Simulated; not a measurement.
# Si4La2C4, r2SCAN: a self-consistent calculation at fixed positions

Program: an electronic-structure code (development build), plane waves with its own PAW datasets. The cell is disordered. It was generated, and needn't be a real material.

## Input

Lengths are in Å, energies in eV and positions fractional. Keys for the starting density, mixing and convergence are left out.

```yaml
crystal:
  lattice:
    - [5.490751, -0.603488, -0.154556]
    - [-1.243756, 5.494344, -0.574825]
    - [-0.138709, 0.328119, 5.328628]
  atoms:
    - { symbol: Si, position: [0.820393, 0.137678, 0.555905] }
    - { symbol: Si, position: [0.293017, 0.070719, 0.346452] }
    - { symbol: Si, position: [0.614658, 0.791106, 0.300968] }
    - { symbol: Si, position: [0.876121, 0.751473, 0.007559] }
    - { symbol: La, position: [0.978595, 0.291305, 0.069035] }
    - { symbol: La, position: [0.372925, 0.957913, 0.841467] }
    - { symbol: C, position: [0.455161, 0.536489, 0.964479] }
    - { symbol: C, position: [0.932066, 0.817169, 0.55067] }
    - { symbol: C, position: [0.38057, 0.454334, 0.40832] }
    - { symbol: C, position: [0.158757, 0.688495, 0.390382] }
kpoints:
  mp_grid: { grid: [4, 4, 4], shift: [0.5, 0.5, 0.5] }
magnetization:
  spin_polarized: false
scf:
  occupations: { method: cold, width: 0.0412 }
  lower_state_search: "off"
hamiltonian:
  pseudopotentials: { kind: paw }
  xc: r2scan
basis:
  ecutwfc: 500
```

## Result

- Free energy: -16079.5213 eV per cell, -1607.9521 eV per atom (its zero depends on the PAW datasets)
- Energy extrapolated to zero smearing: -16079.5214 eV per cell
- Valence electrons: 54
- k-points at the start of the run: 32
- Spin: not polarised

Electrons near each atom are the smooth valence density's integral over a sphere (radii in Å: Si 1.40, La 1.40, C 1.06). The spheres may overlap, only waves up to 11 Å⁻¹ are summed, and the values aren't ionic charges.

| Atom | Electrons |
|---|---|
| Si 1 | 3.56 |
| Si 2 | 3.66 |
| Si 3 | 3.93 |
| Si 4 | 3.50 |
| La 5 | 8.48 |
| La 6 | 8.44 |
| C 7 | 3.41 |
| C 8 | 3.57 |
| C 9 | 3.43 |
| C 10 | 3.52 |

Long-wave Fourier components of the smooth valence density, as its integral over the cell times exp(-iG·r), in electrons:

| h k l | d, Å | Re | Im |
|---|---|---|---|
| 0 1 0 | 5.353 | 3.85 | 2.60 |
| 0 0 1 | 5.322 | 3.67 | -2.86 |
| 1 0 0 | 5.218 | 1.77 | -5.63 |
| 1 -1 0 | 4.545 | -1.49 | 3.42 |
| 0 1 -1 | 3.890 | 0.57 | -10.1 |
| 1 0 -1 | 3.876 | -0.35 | 3.87 |
| 0 1 1 | 3.668 | -2.80 | 1.29 |
| 1 0 1 | 3.592 | -0.41 | -3.18 |
| 1 -1 -1 | 3.485 | -6.59 | 5.69 |
| 1 -1 1 | 3.428 | 1.94 | 0.79 |
| 1 1 0 | 3.247 | 0.84 | -2.05 |
| 1 1 -1 | 2.880 | -3.45 | -8.50 |
| 1 -2 0 | 2.775 | -10.1 | -5.80 |
| 2 -1 0 | 2.718 | -4.16 | 3.56 |

This state isn't known to be the ground state.
